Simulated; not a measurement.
# ScSb, r2SCAN: a self-consistent calculation at fixed positions

Program: an electronic-structure code (development build), plane waves with its own PAW datasets. The cell is a known structure type with other elements put in, at an estimated volume. It was generated, and needn't be a real material.

## Input

Lengths are in Å, energies in eV and positions fractional. Keys for the starting density, mixing and convergence are left out.

```yaml
crystal:
  lattice:
    - [0.0, 2.957284, 2.957284]
    - [2.957284, 0.0, 2.957284]
    - [2.957284, 2.957284, 0.0]
  atoms:
    - { symbol: Sc, position: [0.0, 0.0, 0.0] }
    - { symbol: Sb, position: [0.5, 0.5, 0.5] }
kpoints:
  mp_grid: { grid: [5, 5, 5], shift: [0.0, 0.0, 0.0] }
magnetization:
  spin_polarized: false
scf:
  occupations: { method: fermi_dirac, width: 0.0135 }
  lower_state_search: "off"
hamiltonian:
  pseudopotentials: { kind: paw }
  xc: r2scan
basis:
  ecutwfc: 500
```

## Result

- Free energy: -8641.9658 eV per cell, -4320.9829 eV per atom (its zero depends on the PAW datasets)
- Energy extrapolated to zero smearing: -8641.9654 eV per cell
- Valence electrons: 26
- k-points at the start of the run: 10
- Spin: not polarised

Electrons near each atom are the smooth valence density's integral over a sphere (radii in Å: Sc 1.40, Sb 1.40). The spheres may overlap, only waves up to 11 Å⁻¹ are summed, and the values aren't ionic charges.

| Atom | Electrons |
|---|---|
| Sc 1 | 9.38 |
| Sb 2 | 13.35 |

Long-wave Fourier components of the smooth valence density, as its integral over the cell times exp(-iG·r), in electrons:

| h k l | d, Å | Re | Im |
|---|---|---|---|
| 0 0 1 | 3.415 | -2.99 | 0.00 |
| 0 1 0 | 3.415 | -2.99 | 0.00 |
| 1 0 0 | 3.415 | -2.99 | 0.00 |
| 1 1 1 | 3.415 | -2.99 | 0.00 |
| 0 1 1 | 2.957 | 15.0 | 0.00 |
| 1 0 1 | 2.957 | 15.0 | 0.00 |
| 1 1 0 | 2.957 | 15.0 | 0.00 |
| 1 2 1 | 2.091 | 10.4 | 0.00 |
| 2 1 1 | 2.091 | 10.4 | 0.00 |
| 0 1 -1 | 2.091 | 10.4 | 0.00 |
| 1 0 -1 | 2.091 | 10.4 | 0.00 |
| 1 1 2 | 2.091 | 10.4 | 0.00 |
| 1 -1 0 | 2.091 | 10.4 | 0.00 |
| 0 1 2 | 1.783 | -1.54 | 0.00 |

This state isn't known to be the ground state.
